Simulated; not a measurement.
# Zn2Na2Sb2, r2SCAN: a self-consistent calculation at fixed positions

Program: an electronic-structure code (development build), plane waves with its own PAW datasets. The cell is a slab in vacuum. It was generated, and needn't be a real material.

## Input

Lengths are in Å, energies in eV and positions fractional. Keys for the starting density, mixing and convergence are left out.

```yaml
crystal:
  lattice:
    - [4.697866, 0.0, 0.0]
    - [0.144475, -7.223906, 0.0]
    - [0.0, 0.0, 14.129502]
  atoms:
    - { symbol: Zn, position: [0.812106, 0.462981, 0.258239] }
    - { symbol: Zn, position: [0.191186, 0.506139, 0.079055] }
    - { symbol: Na, position: [0.257316, 0.15336, 0.250973] }
    - { symbol: Na, position: [0.713773, 0.829673, 0.06184] }
    - { symbol: Sb, position: [0.220844, 0.697025, 0.230687] }
    - { symbol: Sb, position: [0.727049, 0.293566, 0.067377] }
kpoints:
  mp_grid: { grid: [4, 3, 1], shift: [0.5, 0.5, 0.0] }
magnetization:
  spin_polarized: false
scf:
  occupations: { method: methfessel_paxton, width: 0.2732 }
  lower_state_search: "off"
hamiltonian:
  pseudopotentials: { kind: paw }
  xc: r2scan
basis:
  ecutwfc: 500
```

## Result

- Free energy: -22626.2117 eV per cell, -3771.0353 eV per atom (its zero depends on the PAW datasets)
- Energy extrapolated to zero smearing: -22626.2169 eV per cell
- Valence electrons: 72
- k-points at the start of the run: 6
- Spin: not polarised

Electrons near each atom are the smooth valence density's integral over a sphere (radii in Å: Zn 1.40, Na 1.40, Sb 1.40). The spheres may overlap, only waves up to 11 Å⁻¹ are summed, and the values aren't ionic charges.

| Atom | Electrons |
|---|---|
| Zn 1 | 10.98 |
| Zn 2 | 11.14 |
| Na 3 | 8.14 |
| Na 4 | 8.14 |
| Sb 5 | 13.14 |
| Sb 6 | 13.03 |

Long-wave Fourier components of the smooth valence density, as its integral over the cell times exp(-iG·r), in electrons:

| h k l | d, Å | Re | Im |
|---|---|---|---|
| 0 0 1 | 14.130 | 32.9 | -50.0 |
| 0 1 0 | 7.224 | -21.4 | -1.92 |
| 0 0 2 | 7.065 | -11.6 | -27.3 |
| 0 1 1 | 6.432 | -8.17 | 12.2 |
| 0 1 -1 | 6.432 | -10.3 | -18.6 |
| 0 1 2 | 5.051 | 3.60 | 3.13 |
| 0 1 -2 | 5.051 | 4.96 | -13.8 |
| 0 0 3 | 4.710 | 4.67 | 0.30 |
| 1 0 0 | 4.697 | 5.93 | -0.19 |
| 1 0 1 | 4.457 | -6.34 | 1.28 |
| 1 0 -1 | 4.457 | 6.68 | 13.1 |
| 1 1 0 | 3.974 | 2.48 | 1.71 |
| 0 1 3 | 3.945 | -5.31 | -3.81 |
| 0 1 -3 | 3.945 | 4.64 | -5.38 |

This state isn't known to be the ground state.
